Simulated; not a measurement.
# KYbSe2, PBE: a self-consistent calculation at fixed positions

Program: an electronic-structure code (development build), plane waves with its own PAW datasets. The cell matches entry 8100307 of the Crystallography Open Database, at 0.982 times its volume per atom.

## Input

Lengths are in Å, energies in eV and positions fractional. Keys for the starting density, mixing and convergence are left out.

```yaml
crystal:
  lattice:
    - [2.043309, 3.539114, 0.0]
    - [-2.043309, 3.539114, 0.0]
    - [-2.043309, 1.179701, 7.520798]
  atoms:
    - { symbol: K, position: [0.5, 0.0, 0.5] }
    - { symbol: Yb, position: [0.0, 0.0, 0.0] }
    - { symbol: Se, position: [0.2653, 0.4694, 0.7959] }
    - { symbol: Se, position: [0.7347, 0.5306, 0.2041] }
kpoints:
  mp_grid: { grid: [5, 5, 3], shift: [0.0, 0.5, 0.0] }
magnetization:
  spin_polarized: false
scf:
  occupations: { method: fermi_dirac }
  lower_state_search: "off"
hamiltonian:
  pseudopotentials: { kind: paw }
  xc: pbe
basis:
  ecutwfc: 420
```

## Result

- Free energy: -26276.9643 eV per cell, -6569.2411 eV per atom (its zero depends on the PAW datasets)
- Energy extrapolated to zero smearing: -26276.8668 eV per cell
- Valence electrons: 65
- k-points at the start of the run: 24
- Spin: not polarised

Electrons near each atom are the smooth valence density's integral over a sphere (radii in Å: K 1.40, Yb 1.40, Se 1.40). The spheres may overlap, only waves up to 11 Å⁻¹ are summed, and the values aren't ionic charges.

| Atom | Electrons |
|---|---|
| K 1 | 7.88 |
| Yb 2 | 21.99 |
| Se 3 | 15.12 |
| Se 4 | 15.12 |

Long-wave Fourier components of the smooth valence density, as its integral over the cell times exp(-iG·r), in electrons:

| h k l | d, Å | Re | Im |
|---|---|---|---|
| 0 0 1 | 7.521 | 22.8 | 0.00 |
| 0 0 2 | 3.760 | 3.45 | 0.00 |
| 0 1 1 | 3.496 | 9.70 | 0.00 |
| 1 0 0 | 3.496 | 9.70 | 0.00 |
| 1 1 0 | 3.496 | 9.70 | 0.00 |
| 0 1 0 | 3.377 | -0.06 | 0.00 |
| 1 0 -1 | 3.377 | -0.05 | 0.00 |
| 1 1 1 | 3.377 | -0.05 | 0.00 |
| 0 1 2 | 2.998 | 41.7 | 0.00 |
| 1 0 1 | 2.998 | 41.7 | 0.00 |
| 1 1 -1 | 2.998 | 41.7 | 0.00 |
| 0 1 -1 | 2.785 | 1.34 | 0.00 |
| 1 0 -2 | 2.785 | 1.34 | 0.00 |
| 1 1 2 | 2.785 | 1.34 | 0.00 |

This state isn't known to be the ground state.
